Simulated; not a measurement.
# O2Pa2Br6, r2SCAN: a self-consistent calculation at fixed positions

Program: an electronic-structure code (development build), plane waves with its own PAW datasets. The cell is strained, with displaced atoms. It was generated, and needn't be a real material.

## Input

Lengths are in Å, energies in eV and positions fractional. Keys for the starting density, mixing and convergence are left out.

```yaml
crystal:
  lattice:
    - [-0.001312, 4.052295, -0.043533]
    - [8.517477, -2.029014, 0.032118]
    - [3.764011, 0.094869, -8.62355]
  atoms:
    - { symbol: O, position: [0.741006, 0.452941, 0.591597] }
    - { symbol: O, position: [0.309083, 0.557134, 0.41822] }
    - { symbol: Pa, position: [0.206237, 0.393647, 0.674244] }
    - { symbol: Pa, position: [0.797386, 0.609888, 0.320555] }
    - { symbol: Br, position: [0.317422, 0.669154, 0.735019] }
    - { symbol: Br, position: [0.692613, 0.337933, 0.238994] }
    - { symbol: Br, position: [0.589622, 0.221783, 0.939785] }
    - { symbol: Br, position: [0.390756, 0.759048, 0.084107] }
    - { symbol: Br, position: [0.997702, 0.100819, 0.653737] }
    - { symbol: Br, position: [0.954738, 0.904327, 0.350346] }
kpoints:
  mp_grid: { grid: [5, 3, 2], shift: [0.5, 0.5, 0.5] }
magnetization:
  spin_polarized: false
scf:
  occupations: { method: fermi_dirac }
  lower_state_search: "off"
hamiltonian:
  pseudopotentials: { kind: paw }
  xc: r2scan
basis:
  ecutwfc: 500
```

## Result

- Free energy: -45226.7022 eV per cell, -4522.6702 eV per atom (its zero depends on the PAW datasets)
- Energy extrapolated to zero smearing: -45226.7020 eV per cell
- Valence electrons: 80
- k-points at the start of the run: 15
- Spin: not polarised

Electrons near each atom are the smooth valence density's integral over a sphere (radii in Å: O 0.95, Pa 1.40, Br 1.40). The spheres may overlap, only waves up to 11 Å⁻¹ are summed, and the values aren't ionic charges.

| Atom | Electrons |
|---|---|
| O 1 | 5.82 |
| O 2 | 5.85 |
| Pa 3 | 9.80 |
| Pa 4 | 9.77 |
| Br 5 | 6.13 |
| Br 6 | 6.09 |
| Br 7 | 6.07 |
| Br 8 | 6.12 |
| Br 9 | 6.15 |
| Br 10 | 6.12 |

Long-wave Fourier components of the smooth valence density, as its integral over the cell times exp(-iG·r), in electrons:

| h k l | d, Å | Re | Im |
|---|---|---|---|
| 0 0 1 | 8.627 | -15.9 | -0.60 |
| 0 1 0 | 7.810 | -22.4 | 0.54 |
| 0 1 1 | 7.456 | 26.5 | -1.38 |
| 0 1 -1 | 4.898 | -0.81 | -1.29 |
| 0 1 2 | 4.639 | -2.71 | 1.03 |
| 0 0 2 | 4.313 | -10.7 | -2.83 |
| 0 2 1 | 4.251 | -18.0 | 0.79 |
| 1 -1 0 | 3.931 | 0.61 | 1.39 |
| 1 0 0 | 3.913 | -0.18 | 1.21 |
| 0 2 0 | 3.905 | 1.55 | -1.51 |
| 1 0 1 | 3.738 | 2.04 | 0.65 |
| 0 2 2 | 3.728 | 9.66 | -0.14 |
| 1 -1 -1 | 3.689 | 2.03 | -1.04 |
| 1 -1 1 | 3.475 | -19.7 | -2.40 |

This state isn't known to be the ground state.
